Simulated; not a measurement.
# O2, r2SCAN: a self-consistent calculation at fixed positions

Program: an electronic-structure code (development build), plane waves with its own PAW datasets. The system is an isolated atom, molecule or cluster in a periodic box.

## Input

Lengths are in Å, energies in eV and positions fractional. Keys for the starting density, mixing and convergence are left out.

```yaml
crystal:
  lattice:
    - [9.768685, 0.0, 0.0]
    - [0.0, 12.7488, 0.0]
    - [0.0, 0.0, 12.110449]
  atoms:
    - { symbol: O, position: [0.964764, 0.343601, 0.38632] }
    - { symbol: O, position: [0.024629, 0.418683, 0.266473] }
kpoints:
  mp_grid: { grid: [1, 1, 1], shift: [0.0, 0.0, 0.0] }
magnetization:
  spin_polarized: false
scf:
  occupations: { method: fermi_dirac }
  lower_state_search: "off"
hamiltonian:
  pseudopotentials: { kind: paw }
  xc: r2scan
basis:
  ecutwfc: 500
```

## Result

- Free energy: -1125.9547 eV per cell, -562.9774 eV per atom (its zero depends on the PAW datasets)
- Energy extrapolated to zero smearing: -1125.8161 eV per cell
- Valence electrons: 12
- k-points at the start of the run: 1
- Spin: not polarised

Electrons near each atom are the smooth valence density's integral over a sphere (radii in Å: O 0.95). The spheres may overlap, only waves up to 11 Å⁻¹ are summed, and the values aren't ionic charges.

| Atom | Electrons |
|---|---|
| O 1 | 5.06 |
| O 2 | 5.06 |

Long-wave Fourier components of the smooth valence density, as its integral over the cell times exp(-iG·r), in electrons:

| h k l | d, Å | Re | Im |
|---|---|---|---|
| 0 1 0 | 12.749 | -8.38 | -7.75 |
| 0 0 1 | 12.110 | -5.04 | -9.68 |
| 1 0 0 | 9.769 | 11.3 | 0.38 |
| 0 1 1 | 8.780 | -2.99 | 10.9 |
| 0 1 -1 | 8.780 | 8.87 | -3.18 |
| 1 1 0 | 7.754 | -7.34 | -7.26 |
| 1 -1 0 | 7.754 | -8.54 | 7.39 |
| 1 0 1 | 7.603 | -4.79 | -9.99 |
| 1 0 -1 | 7.603 | -4.70 | 8.34 |
| 1 1 1 | 6.530 | -3.26 | 10.5 |
| 1 1 -1 | 6.530 | 7.39 | -2.37 |
| 1 -1 1 | 6.530 | 9.37 | 3.72 |
| 1 -1 -1 | 6.530 | -2.42 | -10.2 |
| 0 2 0 | 6.374 | 0.76 | 9.79 |

This state isn't known to be the ground state.
